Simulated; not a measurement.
# FeF6Rb2Sr, a composed functional: a self-consistent calculation at fixed positions

Program: an electronic-structure code (development build), plane waves with its own PAW datasets. The cell is a known structure type with other elements put in, at an estimated volume. It was generated, and needn't be a real material.

## Input

Lengths are in Å, energies in eV and positions fractional. Keys for the starting density, mixing and convergence are left out.

```yaml
crystal:
  lattice:
    - [0.0, 4.348779, 4.348779]
    - [4.348779, 0.0, 4.348779]
    - [4.348779, 4.348779, 0.0]
  atoms:
    - { symbol: Fe, position: [0.0, 0.0, 0.0] }
    - { symbol: F, position: [0.7843, 0.2157, 0.2157] }
    - { symbol: F, position: [0.2157, 0.7843, 0.2157] }
    - { symbol: F, position: [0.2157, 0.7843, 0.7843] }
    - { symbol: F, position: [0.7843, 0.2157, 0.7843] }
    - { symbol: F, position: [0.2157, 0.2157, 0.7843] }
    - { symbol: F, position: [0.7843, 0.7843, 0.2157] }
    - { symbol: Rb, position: [0.25, 0.25, 0.25] }
    - { symbol: Rb, position: [0.75, 0.75, 0.75] }
    - { symbol: Sr, position: [0.5, 0.5, 0.5] }
kpoints:
  mp_grid: { grid: [4, 4, 4], shift: [0.0, 0.0, 0.0] }
magnetization:
  spin_polarized: false
scf:
  occupations: { method: fermi_dirac, width: 0.0167 }
  lower_state_search: "off"
hamiltonian:
  pseudopotentials: { kind: paw }
  xc: { exchange: { b88: 0.26, pbe: 0.74 }, correlation: pbe }
basis:
  ecutwfc: 420
```

## Result

- Free energy: -19433.3814 eV per cell, -1943.3381 eV per atom (its zero depends on the PAW datasets)
- Energy extrapolated to zero smearing: -19433.3814 eV per cell
- Valence electrons: 86
- k-points at the start of the run: 8
- Spin: not polarised

Electrons near each atom are the smooth valence density's integral over a sphere (radii in Å: Fe 1.40, F 0.96, Rb 1.40, Sr 1.40). The spheres may overlap, only waves up to 11 Å⁻¹ are summed, and the values aren't ionic charges.

| Atom | Electrons |
|---|---|
| Fe 1 | 17.13 |
| F 2 | 6.74 |
| F 3 | 6.74 |
| F 4 | 6.74 |
| F 5 | 6.74 |
| F 6 | 6.74 |
| F 7 | 6.74 |
| Rb 8 | 7.46 |
| Rb 9 | 7.46 |
| Sr 10 | 8.05 |

Long-wave Fourier components of the smooth valence density, as its integral over the cell times exp(-iG·r), in electrons:

| h k l | d, Å | Re | Im |
|---|---|---|---|
| 0 1 0 | 5.021 | 15.2 | 0.00 |
| 1 0 0 | 5.021 | 15.2 | 0.00 |
| 1 1 1 | 5.021 | 15.2 | 0.00 |
| 0 0 1 | 5.021 | 15.2 | 0.00 |
| 0 1 1 | 4.349 | 21.8 | 0.00 |
| 1 0 1 | 4.349 | 21.8 | 0.00 |
| 1 1 0 | 4.349 | 21.8 | 0.00 |
| 0 1 -1 | 3.075 | 15.8 | 0.00 |
| 1 0 -1 | 3.075 | 15.8 | 0.00 |
| 1 1 2 | 3.075 | 15.8 | 0.00 |
| 1 2 1 | 3.075 | 15.8 | 0.00 |
| 1 -1 0 | 3.075 | 15.8 | 0.00 |
| 2 1 1 | 3.075 | 15.8 | 0.00 |
| 0 1 2 | 2.622 | 4.79 | 0.00 |

This state isn't known to be the ground state.
